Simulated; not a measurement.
# Cl6Cs2Pt, r2SCAN: a self-consistent calculation at fixed positions

Program: an electronic-structure code (development build), plane waves with its own PAW datasets. The cell is a crystal's, with a point defect. It was generated, and needn't be a real material.

## Input

Lengths are in Å, energies in eV and positions fractional. Keys for the starting density, mixing and convergence are left out.

```yaml
crystal:
  lattice:
    - [-0.024985, 5.05538, 5.077267]
    - [5.043641, -0.015986, 5.068268]
    - [5.071128, 5.073867, -0.043473]
  atoms:
    - { symbol: Cl, position: [0.011071, 3.7e-05, 0.959084] }
    - { symbol: Cs, position: [0.217322, 0.283323, 0.297696] }
    - { symbol: Cs, position: [0.791557, 0.7509, 0.71037] }
    - { symbol: Cl, position: [0.72526, 0.31784, 0.269853] }
    - { symbol: Cl, position: [0.266235, 0.72813, 0.260453] }
    - { symbol: Pt, position: [0.262565, 0.733255, 0.774391] }
    - { symbol: Cl, position: [0.749003, 0.245142, 0.729697] }
    - { symbol: Cl, position: [0.202284, 0.2063, 0.819188] }
    - { symbol: Cl, position: [0.713181, 0.752824, 0.225419] }
kpoints:
  mp_grid: { grid: [3, 3, 3], shift: [0.0, 0.0, 0.5] }
magnetization:
  spin_polarized: false
scf:
  occupations: { method: fermi_dirac }
  lower_state_search: "off"
hamiltonian:
  pseudopotentials: { kind: paw }
  xc: r2scan
basis:
  ecutwfc: 500
```

## Result

- Free energy: -30413.6716 eV per cell, -3379.2968 eV per atom (its zero depends on the PAW datasets)
- Energy extrapolated to zero smearing: -30413.5583 eV per cell
- Valence electrons: 78
- k-points at the start of the run: 14
- Spin: not polarised

Electrons near each atom are the smooth valence density's integral over a sphere (radii in Å: Cl 1.28, Cs 1.40, Pt 1.40). The spheres may overlap, only waves up to 11 Å⁻¹ are summed, and the values aren't ionic charges.

| Atom | Electrons |
|---|---|
| Cl 1 | 6.21 |
| Cs 2 | 6.69 |
| Cs 3 | 6.68 |
| Cl 4 | 6.09 |
| Cl 5 | 6.10 |
| Pt 6 | 16.70 |
| Cl 7 | 6.10 |
| Cl 8 | 6.23 |
| Cl 9 | 6.09 |

Long-wave Fourier components of the smooth valence density, as the integral over the cell of the density times exp(-iG·r), in electrons:

| h k l | d, Å | Re | Im |
|---|---|---|---|
| 0 0 1 | 5.899 | 5.82 | 10.2 |
| 1 0 0 | 5.870 | 6.23 | -9.87 |
| 0 1 0 | 5.857 | 1.34 | 10.6 |
| 1 1 1 | 5.832 | 4.60 | 10.3 |
| 1 1 0 | 5.094 | 15.0 | -3.63 |
| 1 0 1 | 5.072 | 13.0 | -0.07 |
| 0 1 1 | 5.070 | -3.52 | 7.71 |
| 1 0 -1 | 3.612 | -4.63 | -7.45 |
| 0 1 -1 | 3.607 | 12.1 | -2.26 |
| 1 1 2 | 3.587 | -5.62 | 6.22 |
| 1 -1 0 | 3.585 | -4.62 | 2.37 |
| 2 1 1 | 3.582 | 12.3 | -9.02 |
| 1 2 1 | 3.575 | -3.52 | 0.39 |
| 1 1 -1 | 3.084 | 4.66 | -10.4 |

This state isn't known to be the ground state.
